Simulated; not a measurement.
# Ba2Zr2F12, r2SCAN: a self-consistent calculation at fixed positions

Program: an electronic-structure code (development build), plane waves with its own PAW datasets. The cell is disordered. It was generated, and needn't be a real material.

## Input

Lengths are in Å, energies in eV and positions fractional. Keys for the starting density, mixing and convergence are left out.

```yaml
crystal:
  lattice:
    - [5.792373, 1.111224, 0.398281]
    - [-0.58667, 6.60633, -0.931199]
    - [-0.80031, 1.47568, 6.439909]
  atoms:
    - { symbol: Ba, position: [0.130342, 0.340132, 0.466235] }
    - { symbol: Ba, position: [0.890311, 0.740004, 0.030152] }
    - { symbol: Zr, position: [0.423988, 0.284618, 0.961522] }
    - { symbol: Zr, position: [0.450845, 0.862584, 0.39262] }
    - { symbol: F, position: [0.886267, 0.069863, 0.723102] }
    - { symbol: F, position: [0.851441, 0.16948, 0.029765] }
    - { symbol: F, position: [0.055566, 0.922573, 0.557657] }
    - { symbol: F, position: [0.663857, 0.255597, 0.526668] }
    - { symbol: F, position: [0.34353, 0.59284, 0.164829] }
    - { symbol: F, position: [0.919744, 0.367555, 0.848987] }
    - { symbol: F, position: [0.5847, 0.446765, 0.300483] }
    - { symbol: F, position: [0.692126, 0.18249, 0.274579] }
    - { symbol: F, position: [0.166804, 0.685343, 0.68468] }
    - { symbol: F, position: [0.187398, 0.011004, 0.837093] }
    - { symbol: F, position: [0.891499, 0.73379, 0.470008] }
    - { symbol: F, position: [0.514816, 0.712342, 0.762796] }
kpoints:
  mp_grid: { grid: [3, 3, 3], shift: [0.5, 0.0, 0.5] }
magnetization:
  spin_polarized: false
scf:
  occupations: { method: fermi_dirac }
  lower_state_search: "off"
hamiltonian:
  pseudopotentials: { kind: paw }
  xc: r2scan
basis:
  ecutwfc: 500
```

## Result

- Free energy: -30023.4719 eV per cell, -1876.4670 eV per atom (its zero depends on the PAW datasets)
- Energy extrapolated to zero smearing: -30023.2684 eV per cell
- Valence electrons: 128
- k-points at the start of the run: 14
- Spin: not polarised

Electrons near each atom are the smooth valence density's integral over a sphere (radii in Å: Ba 1.40, Zr 1.40, F 0.96). The spheres may overlap, only waves up to 11 Å⁻¹ are summed, and the values aren't ionic charges.

| Atom | Electrons |
|---|---|
| Ba 1 | 7.28 |
| Ba 2 | 7.27 |
| Zr 3 | 9.36 |
| Zr 4 | 9.35 |
| F 5 | 6.60 |
| F 6 | 6.62 |
| F 7 | 6.62 |
| F 8 | 6.60 |
| F 9 | 6.71 |
| F 10 | 6.64 |
| F 11 | 6.69 |
| F 12 | 6.63 |
| F 13 | 6.66 |
| F 14 | 6.62 |
| F 15 | 6.66 |
| F 16 | 6.64 |

Long-wave Fourier components of the smooth valence density, as its integral over the cell times exp(-iG·r), in electrons:

| h k l | d, Å | Re | Im |
|---|---|---|---|
| 0 1 0 | 6.639 | 2.77 | -3.77 |
| 0 0 1 | 6.624 | -6.61 | 6.34 |
| 1 0 0 | 5.886 | 3.49 | 5.56 |
| 0 1 1 | 4.932 | -8.39 | -1.25 |
| 1 1 0 | 4.620 | 26.4 | 4.98 |
| 0 1 -1 | 4.479 | -1.02 | -20.9 |
| 1 0 -1 | 4.444 | -9.54 | -20.4 |
| 1 0 1 | 4.358 | 6.04 | 18.7 |
| 1 -1 0 | 4.217 | -4.12 | 0.42 |
| 1 1 1 | 3.884 | 8.82 | 1.06 |
| 1 1 -1 | 3.701 | -10.3 | -2.44 |
| 1 -1 -1 | 3.685 | 6.37 | 1.08 |
| 1 -1 1 | 3.442 | 4.59 | 7.22 |
| 0 2 0 | 3.320 | -20.7 | -1.60 |

This state isn't known to be the ground state.
